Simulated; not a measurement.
# Rh3BTb, PBE +U with spin-orbit coupling: a self-consistent calculation at fixed positions

Program: an electronic-structure code (development build), plane waves with its own PAW datasets. The cell is strained, with displaced atoms. It was generated, and needn't be a real material.

## Input

Lengths are in Å, energies in eV and positions fractional. Keys for the starting density, mixing and convergence are left out.

```yaml
crystal:
  lattice:
    - [4.092495, 0.013776, 0.015486]
    - [0.013776, 4.111027, 0.002738]
    - [0.015486, 0.002738, 4.088366]
  atoms:
    - { symbol: Rh, position: [0.011839, 0.51903, 0.505911] }
    - { symbol: Rh, position: [0.482049, 0.990442, 0.509591] }
    - { symbol: Rh, position: [0.493545, 0.473806, 0.003502] }
    - { symbol: B, position: [0.535221, 0.494832, 0.483397] }
    - { symbol: Tb, position: [0.026405, 0.020544, 0.02013] }
kpoints:
  mp_grid: { grid: [5, 5, 5], shift: [0.5, 0.0, 0.0] }
magnetization:
  noncollinear: true
  spin_orbit: true
scf:
  occupations: { method: fermi_dirac }
hamiltonian:
  pseudopotentials: { kind: paw_fr }
  xc: pbe
  hubbard:
    projectors: all-electron-ortho-atomic
    sites: [{ species: Tb, l: f, u_eff: 6.05 }]
basis:
  ecutwfc: 420
```

## Result

- Free energy: -29322.3832 eV per cell, -5864.4766 eV per atom (its zero depends on the PAW datasets)
- Energy extrapolated to zero smearing: -29322.3317 eV per cell
- Valence electrons: 73
- k-points at the start of the run: 63
- Spin: spinor wavefunctions, with every site's spin moment under 0.01 μB

Electrons near each atom are the smooth valence density's integral over a sphere (radii in Å: Rh 1.40, B 1.15, Tb 1.40). The spheres may overlap, only waves up to 11 Å⁻¹ are summed, and the values aren't ionic charges.

| Atom | Electrons |
|---|---|
| Rh 1 | 16.66 |
| Rh 2 | 16.64 |
| Rh 3 | 16.67 |
| B 4 | 3.68 |
| Tb 5 | 17.02 |

Eigenvalues of the Hubbard occupation matrices (spin and orbital together):

- Tb 5 4f: 0.01 0.01 0.02 0.02 0.02 0.02 1.00 1.00 1.00 1.00 1.00 1.00 1.00 1.00

Long-wave Fourier components of the smooth valence density, as its integral over the cell times exp(-iG·r), in electrons:

| h k l | d, Å | Re | Im |
|---|---|---|---|
| 0 1 0 | 4.111 | -0.85 | -1.69 |
| 1 0 0 | 4.092 | -1.06 | -4.89 |
| 0 0 1 | 4.088 | -1.05 | -1.01 |
| 1 1 0 | 2.910 | 1.69 | -1.21 |
| 1 0 1 | 2.903 | 1.63 | -1.89 |
| 0 1 1 | 2.901 | 1.66 | -5.76 |
| 0 1 -1 | 2.897 | 2.27 | -4.19 |
| 1 -1 0 | 2.891 | 1.95 | -3.07 |
| 1 0 -1 | 2.881 | 1.84 | 0.62 |
| 1 1 1 | 2.378 | 32.5 | -3.14 |
| 1 -1 1 | 2.365 | 33.3 | -2.59 |
| 1 1 -1 | 2.364 | 32.9 | 1.27 |
| 1 -1 -1 | 2.355 | 33.3 | 1.92 |
| 0 2 0 | 2.055 | 28.3 | -0.52 |

A later search on this cell and these settings reached a state 1022 meV per atom lower, so the state above isn't the ground state. An open f shell has many self-consistent states, and a run often ends in a higher one.
